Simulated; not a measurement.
# Li9Al4, PBE: a self-consistent calculation at fixed positions

Program: an electronic-structure code (development build), plane waves with its own PAW datasets. The cell is strained, with displaced atoms. It was generated, and needn't be a real material.

## Input

Lengths are in Å, energies in eV and positions fractional. Keys for the starting density, mixing and convergence are left out.

```yaml
crystal:
  lattice:
    - [0.078448, 4.677881, -0.005542]
    - [-8.043657, -2.483587, 5.348248]
    - [1.722802, 0.022362, 5.436572]
  atoms:
    - { symbol: Li, position: [0.769158, 0.546702, 0.844767] }
    - { symbol: Li, position: [0.217876, 0.46055, 0.144664] }
    - { symbol: Al, position: [0.844554, 0.703466, 0.245424] }
    - { symbol: Al, position: [0.142216, 0.301714, 0.792005] }
    - { symbol: Li, position: [0.88365, 0.826072, 0.619035] }
    - { symbol: Li, position: [0.091845, 0.172961, 0.363569] }
    - { symbol: Li, position: [0.547086, 0.087195, 0.684842] }
    - { symbol: Li, position: [0.465477, 0.893864, 0.33196] }
    - { symbol: Al, position: [0.612538, 0.2363, 0.087211] }
    - { symbol: Al, position: [0.372513, 0.770177, 0.966137] }
    - { symbol: Li, position: [0.688297, 0.388906, 0.472184] }
    - { symbol: Li, position: [0.293762, 0.623685, 0.522051] }
    - { symbol: Li, position: [0.991014, 0.989042, 0.01396] }
kpoints:
  mp_grid: { grid: [4, 2, 4], shift: [0.0, 0.0, 0.0] }
magnetization:
  spin_polarized: false
scf:
  occupations: { method: fermi_dirac }
  lower_state_search: "off"
hamiltonian:
  pseudopotentials: { kind: paw }
  xc: pbe
basis:
  ecutwfc: 420
```

## Result

- Free energy: -3993.4812 eV per cell, -307.1909 eV per atom (its zero depends on the PAW datasets)
- Energy extrapolated to zero smearing: -3993.4091 eV per cell
- Valence electrons: 39
- k-points at the start of the run: 20
- Spin: not polarised

Electrons near each atom are the smooth valence density's integral over a sphere (radii in Å: Li 1.40, Al 1.40). The spheres may overlap, only waves up to 11 Å⁻¹ are summed, and the values aren't ionic charges.

| Atom | Electrons |
|---|---|
| Li 1 | 2.54 |
| Li 2 | 2.57 |
| Al 3 | 1.91 |
| Al 4 | 1.83 |
| Li 5 | 2.60 |
| Li 6 | 2.60 |
| Li 7 | 2.52 |
| Li 8 | 2.62 |
| Al 9 | 1.84 |
| Al 10 | 1.86 |
| Li 11 | 2.58 |
| Li 12 | 2.63 |
| Li 13 | 2.58 |

Long-wave Fourier components of the smooth valence density, as its integral over the cell times exp(-iG·r), in electrons:

| h k l | d, Å | Re | Im |
|---|---|---|---|
| 0 1 0 | 9.242 | -0.59 | 0.77 |
| 0 0 1 | 5.477 | -1.15 | -0.95 |
| 0 1 1 | 5.420 | 0.08 | -0.70 |
| 0 2 0 | 4.621 | 0.04 | 0.48 |
| 1 -1 0 | 4.569 | 0.33 | 0.52 |
| 1 0 0 | 4.498 | 0.30 | 0.49 |
| 0 1 -1 | 4.224 | 0.55 | -0.36 |
| 0 2 1 | 4.146 | 4.44 | 1.04 |
| 1 -2 0 | 3.785 | 1.28 | 0.56 |
| 1 1 0 | 3.667 | -0.17 | 0.16 |
| 1 0 1 | 3.628 | -1.16 | -0.81 |
| 1 -1 -1 | 3.603 | -1.30 | 0.27 |
| 1 -1 1 | 3.421 | 5.19 | -0.13 |
| 1 -2 -1 | 3.373 | -2.99 | 0.21 |

This state isn't known to be the ground state.
